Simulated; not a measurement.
# In2V2O8, r2SCAN: a self-consistent calculation at fixed positions

Program: an electronic-structure code (development build), plane waves with its own PAW datasets. The cell matches entry 4336636 of the Crystallography Open Database, at 1.021 times its volume per atom.

## Input

Lengths are in Å, energies in eV and positions fractional. Keys for the starting density, mixing and convergence are left out.

```yaml
crystal:
  lattice:
    - [4.746446, 0.0, 0.0]
    - [0.0, 5.496574, 0.0]
    - [-0.327177, 0.0, 4.925893]
  atoms:
    - { symbol: In, position: [0.5, 0.711, 0.25] }
    - { symbol: In, position: [0.5, 0.289, 0.75] }
    - { symbol: V, position: [0.0, 0.159, 0.25] }
    - { symbol: V, position: [0.0, 0.841, 0.75] }
    - { symbol: O, position: [0.214, 0.861, 0.492] }
    - { symbol: O, position: [0.786, 0.861, 0.008] }
    - { symbol: O, position: [0.786, 0.139, 0.508] }
    - { symbol: O, position: [0.214, 0.139, 0.992] }
    - { symbol: O, position: [0.242, 0.407, 0.399] }
    - { symbol: O, position: [0.758, 0.407, 0.101] }
    - { symbol: O, position: [0.758, 0.593, 0.601] }
    - { symbol: O, position: [0.242, 0.593, 0.899] }
kpoints:
  mp_grid: { grid: [4, 4, 4], shift: [0.0, 0.0, 0.0] }
magnetization:
  spin_polarized: false
scf:
  occupations: { method: fermi_dirac }
  lower_state_search: "off"
hamiltonian:
  pseudopotentials: { kind: paw }
  xc: r2scan
basis:
  ecutwfc: 500
```

## Result

- Free energy: -21607.5756 eV per cell, -1800.6313 eV per atom (its zero depends on the PAW datasets)
- Energy extrapolated to zero smearing: -21607.5746 eV per cell
- Valence electrons: 100
- k-points at the start of the run: 30
- Spin: not polarised

Electrons near each atom are the smooth valence density's integral over a sphere (radii in Å: In 1.40, V 1.40, O 0.95). The spheres may overlap, only waves up to 11 Å⁻¹ are summed, and the values aren't ionic charges.

| Atom | Electrons |
|---|---|
| In 1 | 11.70 |
| In 2 | 11.70 |
| V 3 | 14.14 |
| V 4 | 14.14 |
| O 5 | 5.85 |
| O 6 | 5.85 |
| O 7 | 5.85 |
| O 8 | 5.85 |
| O 9 | 5.68 |
| O 10 | 5.68 |
| O 11 | 5.68 |
| O 12 | 5.68 |

Long-wave Fourier components of the smooth valence density, as its integral over the cell times exp(-iG·r), in electrons:

| h k l | d, Å | Re | Im |
|---|---|---|---|
| 0 1 0 | 5.497 | 2.10 | 0.00 |
| 1 0 0 | 4.736 | 6.75 | 0.00 |
| 0 1 1 | 3.668 | -4.51 | 0.00 |
| 0 1 -1 | 3.668 | 4.51 | 0.00 |
| 1 1 0 | 3.588 | 15.9 | 0.00 |
| 1 -1 0 | 3.588 | 15.9 | 0.00 |
| 1 1 -1 | 2.972 | 22.7 | 0.00 |
| 1 -1 -1 | 2.972 | -22.7 | 0.00 |
| 1 1 1 | 2.833 | -32.3 | 0.00 |
| 1 -1 1 | 2.833 | 32.3 | 0.00 |
| 0 2 0 | 2.748 | -15.1 | 0.00 |
| 0 0 2 | 2.463 | -6.36 | 0.00 |
| 0 2 1 | 2.400 | -9.18 | 0.00 |
| 0 2 -1 | 2.400 | 9.18 | 0.00 |

This state isn't known to be the ground state.
